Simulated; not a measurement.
# O4I2Ga2, r2SCAN with spin-orbit coupling: a self-consistent calculation at fixed positions

Program: an electronic-structure code (development build), plane waves with its own PAW datasets. The cell is a known structure type with other elements put in, at an estimated volume. It was generated, and needn't be a real material.

## Input

Lengths are in Å, energies in eV and positions fractional. Keys for the starting density, mixing and convergence are left out.

```yaml
crystal:
  lattice:
    - [3.426823, 0.0, 0.0]
    - [-1.713412, 2.96772, 0.0]
    - [0.0, 0.0, 13.98636]
  atoms:
    - { symbol: O, position: [0.3333, 0.6667, 0.0804] }
    - { symbol: O, position: [0.6666, 0.3333, 0.5804] }
    - { symbol: O, position: [0.3333, 0.6667, 0.4196] }
    - { symbol: O, position: [0.6667, 0.3334, 0.9196] }
    - { symbol: I, position: [0.3333, 0.6667, 0.25] }
    - { symbol: I, position: [0.6666, 0.3333, 0.75] }
    - { symbol: Ga, position: [0.0, 0.0, 0.0] }
    - { symbol: Ga, position: [0.0, 0.0, 0.5] }
kpoints:
  mp_grid: { grid: [6, 6, 2], shift: [0.0, 0.0, 0.5] }
magnetization:
  noncollinear: true
  spin_orbit: true
scf:
  occupations: { method: fermi_dirac, width: 0.1208 }
hamiltonian:
  pseudopotentials: { kind: paw_fr }
  xc: r2scan
basis:
  ecutwfc: 500
```

## Result

- Free energy: -24876.5948 eV per cell, -3109.5744 eV per atom (its zero depends on the PAW datasets)
- Energy extrapolated to zero smearing: -24876.5428 eV per cell
- Valence electrons: 84
- k-points at the start of the run: 36
- Spin: spinor wavefunctions, with every site's spin moment under 0.01 μB

Electrons near each atom are the smooth valence density's integral over a sphere (radii in Å: O 0.95, I 1.40, Ga 1.40). The spheres may overlap, only waves up to 11 Å⁻¹ are summed, and the values aren't ionic charges.

| Atom | Electrons |
|---|---|
| O 1 | 5.50 |
| O 2 | 5.50 |
| O 3 | 5.50 |
| O 4 | 5.50 |
| I 5 | 14.88 |
| I 6 | 14.88 |
| Ga 7 | 11.54 |
| Ga 8 | 11.54 |

Long-wave Fourier components of the smooth valence density, as its integral over the cell times exp(-iG·r), in electrons:

| h k l | d, Å | Re | Im |
|---|---|---|---|
| 0 0 2 | 6.993 | 5.48 | 0.00 |
| 0 0 4 | 3.497 | 33.7 | 0.00 |
| 0 1 0 | 2.968 | -0.93 | 0.00 |
| 1 -1 0 | 2.968 | -0.94 | -0.01 |
| 1 0 0 | 2.968 | -0.93 | 0.00 |
| 0 1 1 | 2.903 | 24.0 | 0.00 |
| 0 1 -1 | 2.903 | -24.0 | 0.00 |
| 1 -1 1 | 2.903 | 24.0 | 0.01 |
| 1 -1 -1 | 2.903 | -24.0 | -0.01 |
| 1 0 1 | 2.903 | -24.0 | -0.01 |
| 1 0 -1 | 2.903 | 24.0 | 0.01 |
| 0 1 2 | 2.732 | 21.7 | 0.00 |
| 0 1 -2 | 2.732 | 21.7 | 0.00 |
| 1 -1 2 | 2.732 | 21.7 | 0.00 |

This state isn't known to be the ground state.
